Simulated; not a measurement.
# Ta2O6Cd2, a composed functional: a self-consistent calculation at fixed positions

Program: an electronic-structure code (development build), plane waves with its own PAW datasets. The cell is a known structure type with other elements put in, at an estimated volume, with no exact symmetry. It was generated, and needn't be a real material.

## Input

Lengths are in Å, energies in eV and positions fractional. Keys for the starting density, mixing and convergence are left out.

```yaml
crystal:
  lattice:
    - [5.38681237, -0.11394794, 0.09995798]
    - [-2.79208847, 4.86156615, -0.0224175]
    - [0.14845726, -3.17673711, 4.59637725]
  atoms:
    - { symbol: Ta, position: [0.004522, 0.998475, 0.989758] }
    - { symbol: Ta, position: [0.499189, 0.997545, 0.496435] }
    - { symbol: O, position: [0.812641, 0.512291, 0.758227] }
    - { symbol: O, position: [0.240061, 0.052209, 0.744905] }
    - { symbol: O, position: [0.702399, 0.944633, 0.754872] }
    - { symbol: O, position: [0.744004, 0.943035, 0.249775] }
    - { symbol: O, position: [0.206108, 0.512471, 0.251195] }
    - { symbol: O, position: [0.308454, 0.058321, 0.2596] }
    - { symbol: Cd, position: [0.253757, 0.500631, 0.745163] }
    - { symbol: Cd, position: [0.743732, 0.493422, 0.241485] }
kpoints:
  mp_grid: { grid: [4, 5, 4], shift: [0.5, 0.5, 0.5] }
magnetization:
  spin_polarized: false
scf:
  occupations: { method: gaussian, width: 0.0193 }
  lower_state_search: "off"
hamiltonian:
  pseudopotentials: { kind: paw }
  xc:
    exchange: { pbe: { weight: 1.0, kappa: 0.508, mu: 0.14 } }
    correlation: pbesol
basis:
  ecutwfc: 420
```

## Result

- Free energy: -39412.4030 eV per cell, -3941.2403 eV per atom (its zero depends on the PAW datasets)
- Energy extrapolated to zero smearing: -39412.4025 eV per cell
- Valence electrons: 102
- k-points at the start of the run: 40
- Spin: not polarised

Electrons near each atom are the smooth valence density's integral over a sphere (radii in Å: Ta 1.40, O 0.95, Cd 1.40). The spheres may overlap, only waves up to 11 Å⁻¹ are summed, and the values aren't ionic charges.

| Atom | Electrons |
|---|---|
| Ta 1 | 12.18 |
| Ta 2 | 12.15 |
| O 3 | 5.74 |
| O 4 | 5.86 |
| O 5 | 5.74 |
| O 6 | 5.82 |
| O 7 | 5.74 |
| O 8 | 5.73 |
| Cd 9 | 18.58 |
| Cd 10 | 18.58 |

Long-wave Fourier components of the smooth valence density, as its integral over the cell times exp(-iG·r), in electrons:

| h k l | d, Å | Re | Im |
|---|---|---|---|
| 0 0 1 | 4.612 | 0.28 | 0.38 |
| 0 1 -1 | 4.518 | -0.05 | -0.28 |
| 1 -1 0 | 4.482 | 0.74 | -0.19 |
| 1 0 0 | 4.426 | -0.89 | -0.38 |
| 1 -1 1 | 3.982 | -5.58 | 0.47 |
| 0 1 0 | 3.968 | -5.49 | 0.50 |
| 1 0 -1 | 3.773 | -5.42 | -0.37 |
| 1 0 1 | 2.819 | 30.2 | 3.63 |
| 1 -2 1 | 2.803 | 28.1 | 0.59 |
| 0 1 -2 | 2.790 | 29.8 | -3.26 |
| 1 -1 -1 | 2.768 | 29.5 | -2.53 |
| 1 1 -1 | 2.701 | 27.1 | -0.39 |
| 2 -1 0 | 2.690 | 27.0 | -0.93 |
| 1 -1 2 | 2.423 | -0.77 | -0.09 |

This state isn't known to be the ground state.
